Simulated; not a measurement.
# F6PdZn, LDA: a self-consistent calculation at fixed positions

Program: an electronic-structure code (development build), plane waves with its own PAW datasets. The cell is a slab in vacuum. It was generated, and needn't be a real material.

## Input

Lengths are in Å, energies in eV and positions fractional. Keys for the starting density, mixing and convergence are left out.

```yaml
crystal:
  lattice:
    - [5.09043, 0.0, 0.0]
    - [2.559521, 4.395968, 0.0]
    - [0.0, 0.0, 20.36961843]
  atoms:
    - { symbol: F, position: [0.235698, 0.601384, 0.41728813] }
    - { symbol: F, position: [0.888398, 0.17646, 0.42858009] }
    - { symbol: F, position: [0.556207, 0.892694, 0.41805908] }
    - { symbol: F, position: [0.560467, 0.199005, 0.52699355] }
    - { symbol: F, position: [0.910828, 0.534903, 0.52302837] }
    - { symbol: F, position: [0.154992, 0.907621, 0.52131911] }
    - { symbol: Pd, position: [0.916391, 0.838382, 0.45808609] }
    - { symbol: Zn, position: [0.177279, 0.247041, 0.58271187] }
kpoints:
  mp_grid: { grid: [4, 4, 1], shift: [0.0, 0.5, 0.0] }
magnetization:
  spin_polarized: false
scf:
  occupations: { method: fermi_dirac }
  lower_state_search: "off"
hamiltonian:
  pseudopotentials: { kind: paw }
  xc: lda
efield:
  axis: 3
  dipole_correction: true
basis:
  ecutwfc: 420
```

## Result

- Free energy: -14843.0380 eV per cell, -1855.3797 eV per atom (its zero depends on the PAW datasets)
- Energy extrapolated to zero smearing: -14842.9560 eV per cell
- Valence electrons: 72
- k-points at the start of the run: 8
- Spin: not polarised

Electrons near each atom are the smooth valence density's integral over a sphere (radii in Å: F 0.96, Pd 1.40, Zn 1.40). The spheres may overlap, only waves up to 11 Å⁻¹ are summed, and the values aren't ionic charges.

| Atom | Electrons |
|---|---|
| F 1 | 6.75 |
| F 2 | 6.68 |
| F 3 | 6.58 |
| F 4 | 6.57 |
| F 5 | 6.67 |
| F 6 | 6.66 |
| Pd 7 | 18.64 |
| Zn 8 | 11.07 |

Long-wave Fourier components of the smooth valence density, as its integral over the cell times exp(-iG·r), in electrons:

| h k l | d, Å | Re | Im |
|---|---|---|---|
| 0 0 1 | 20.370 | -66.5 | -5.68 |
| 0 0 2 | 10.185 | 51.7 | 9.93 |
| 0 0 3 | 6.790 | -31.5 | -11.7 |
| 0 0 4 | 5.092 | 11.0 | 10.4 |
| 1 1 0 | 4.412 | -4.87 | 12.2 |
| 1 0 0 | 4.399 | 18.7 | -1.18 |
| 0 1 0 | 4.396 | 11.3 | 3.02 |
| 1 1 1 | 4.312 | 9.85 | -17.5 |
| 1 1 -1 | 4.312 | -1.96 | -6.44 |
| 1 0 1 | 4.300 | -12.2 | -0.04 |
| 1 0 -1 | 4.300 | -23.5 | 0.39 |
| 0 1 1 | 4.297 | -1.22 | -6.23 |
| 0 1 -1 | 4.297 | -20.2 | -0.65 |
| 0 0 5 | 4.074 | 5.35 | -6.68 |

This state isn't known to be the ground state.
